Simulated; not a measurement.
# CaCuS2, HSE06: a self-consistent calculation at fixed positions

Program: an electronic-structure code (development build), plane waves with its own PAW datasets. The cell is a known structure type with other elements put in, then strained and with its atoms displaced. It was generated, and needn't be a real material.

## Input

Lengths are in Å, energies in eV and positions fractional. Keys for the starting density, mixing and convergence are left out.

```yaml
crystal:
  lattice:
    - [4.586015, 0.100965, 0.027525]
    - [0.100965, 4.48143, -0.02599]
    - [0.02268, -0.021415, 3.777713]
  atoms:
    - { symbol: Ca, position: [0.497235, 0.506273, 0.488315] }
    - { symbol: Cu, position: [0.007987, 0.000368, 0.992673], spin: 1.0 }
    - { symbol: S, position: [0.993542, 0.512102, 0.999291] }
    - { symbol: S, position: [0.506361, 0.005607, 0.999149] }
kpoints:
  mp_grid: { grid: [2, 2, 3], shift: [0, 0, 0] }
magnetization:
  spin_polarized: true
scf:
  occupations: { method: fermi_dirac }
hamiltonian:
  pseudopotentials: { kind: paw }
  xc: hse06
basis:
  ecutwfc: 420
```

## Result

The hybrid ran on the mesh above. Its free energy and density were then corrected to a 4×4×5 mesh, by adding the change that a PBE run showed between the two meshes.

- Free energy: -10251.1472 eV per cell, -2562.7868 eV per atom (its zero depends on the PAW datasets)
- Valence electrons: 41
- k-points at the start of the run: 8
- Spin: collinear, with every site's spin moment under 0.01 μB

Electrons near each atom are the smooth valence density's integral over a sphere (radii in Å: Ca 1.40, Cu 1.40, S 1.32). The spheres may overlap, only waves up to 11 Å⁻¹ are summed, and the values aren't ionic charges.

| Atom | Electrons |
|---|---|
| Ca 1 | 8.39 |
| Cu 2 | 18.83 |
| S 3 | 5.45 |
| S 4 | 5.42 |

Long-wave Fourier components of the smooth valence density, as its integral over the cell times exp(-iG·r), in electrons:

| h k l | d, Å | Re | Im |
|---|---|---|---|
| 1 0 0 | 4.582 | 9.30 | -0.62 |
| 0 1 0 | 4.478 | 9.34 | 0.43 |
| 0 0 1 | 3.777 | 16.6 | 0.27 |
| 1 1 0 | 3.277 | 14.9 | -0.58 |
| 1 -1 0 | 3.134 | 14.8 | -0.72 |
| 1 0 1 | 2.933 | 19.8 | 0.63 |
| 0 1 -1 | 2.904 | 19.7 | -1.21 |
| 1 0 -1 | 2.897 | 19.7 | -1.49 |
| 0 1 1 | 2.870 | 19.6 | 0.92 |
| 1 1 1 | 2.475 | 5.16 | -0.15 |
| 1 1 -1 | 2.475 | 5.12 | -0.65 |
| 1 -1 1 | 2.432 | 5.27 | -0.83 |
| 1 -1 -1 | 2.392 | 5.30 | -1.31 |
| 2 0 0 | 2.291 | 19.7 | -1.12 |

This state isn't known to be the ground state.
